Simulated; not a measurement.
# Ag4O6P2, r2SCAN: a self-consistent calculation at fixed positions

Program: an electronic-structure code (development build), plane waves with its own PAW datasets. The cell is a known structure type with other elements put in, at an estimated volume. It was generated, and needn't be a real material.

## Input

Lengths are in Å, energies in eV and positions fractional. Keys for the starting density, mixing and convergence are left out.

```yaml
crystal:
  lattice:
    - [5.055527, 0.0, 0.0]
    - [0.0, 9.949242, 0.0]
    - [-0.116613, 0.0, 3.388036]
  atoms:
    - { symbol: Ag, position: [0.21142, 0.07801, 0.21877] }
    - { symbol: Ag, position: [0.78858, 0.57801, 0.78123] }
    - { symbol: Ag, position: [0.78858, 0.92199, 0.78123] }
    - { symbol: Ag, position: [0.21142, 0.42199, 0.21877] }
    - { symbol: O, position: [0.97811, 0.25, 0.89] }
    - { symbol: O, position: [0.02189, 0.75, 0.11] }
    - { symbol: O, position: [0.38895, 0.63624, 0.33011] }
    - { symbol: O, position: [0.61105, 0.13624, 0.66989] }
    - { symbol: O, position: [0.61105, 0.36376, 0.66989] }
    - { symbol: O, position: [0.38895, 0.86376, 0.33011] }
    - { symbol: P, position: [0.26655, 0.75, 0.26433] }
    - { symbol: P, position: [0.73345, 0.25, 0.73567] }
kpoints:
  mp_grid: { grid: [4, 2, 5], shift: [0.0, 0.5, 0.5] }
magnetization:
  spin_polarized: false
scf:
  occupations: { method: fermi_dirac }
  lower_state_search: "off"
hamiltonian:
  pseudopotentials: { kind: paw }
  xc: r2scan
basis:
  ecutwfc: 500
```

## Result

- Free energy: -35333.1223 eV per cell, -2944.4269 eV per atom (its zero depends on the PAW datasets)
- Energy extrapolated to zero smearing: -35333.0991 eV per cell
- Valence electrons: 122
- k-points at the start of the run: 11
- Spin: not polarised

Electrons near each atom are the smooth valence density's integral over a sphere (radii in Å: Ag 1.40, O 0.95, P 1.39). The spheres may overlap, only waves up to 11 Å⁻¹ are summed, and the values aren't ionic charges.

| Atom | Electrons |
|---|---|
| Ag 1 | 17.88 |
| Ag 2 | 17.88 |
| Ag 3 | 17.88 |
| Ag 4 | 17.88 |
| O 5 | 6.15 |
| O 6 | 6.15 |
| O 7 | 6.17 |
| O 8 | 6.17 |
| O 9 | 6.17 |
| O 10 | 6.17 |
| P 11 | 12.37 |
| P 12 | 12.37 |

Long-wave Fourier components of the smooth valence density, as its integral over the cell times exp(-iG·r), in electrons:

| h k l | d, Å | Re | Im |
|---|---|---|---|
| 1 0 0 | 5.053 | 9.13 | 0.00 |
| 0 2 0 | 4.975 | 15.8 | 0.00 |
| 1 1 0 | 4.505 | -11.0 | 0.00 |
| 1 -1 0 | 4.505 | 11.0 | 0.00 |
| 1 2 0 | 3.545 | 0.52 | 0.00 |
| 1 -2 0 | 3.545 | 0.52 | 0.00 |
| 0 0 1 | 3.388 | 8.39 | 0.00 |
| 0 1 1 | 3.207 | -2.23 | 0.00 |
| 0 1 -1 | 3.207 | 2.23 | 0.00 |
| 1 0 -1 | 2.860 | 75.8 | 0.00 |
| 0 2 1 | 2.800 | 0.09 | 0.00 |
| 0 2 -1 | 2.800 | 0.09 | 0.00 |
| 1 3 0 | 2.772 | -43.9 | 0.00 |
| 1 -3 0 | 2.772 | 43.9 | 0.00 |

This state isn't known to be the ground state.
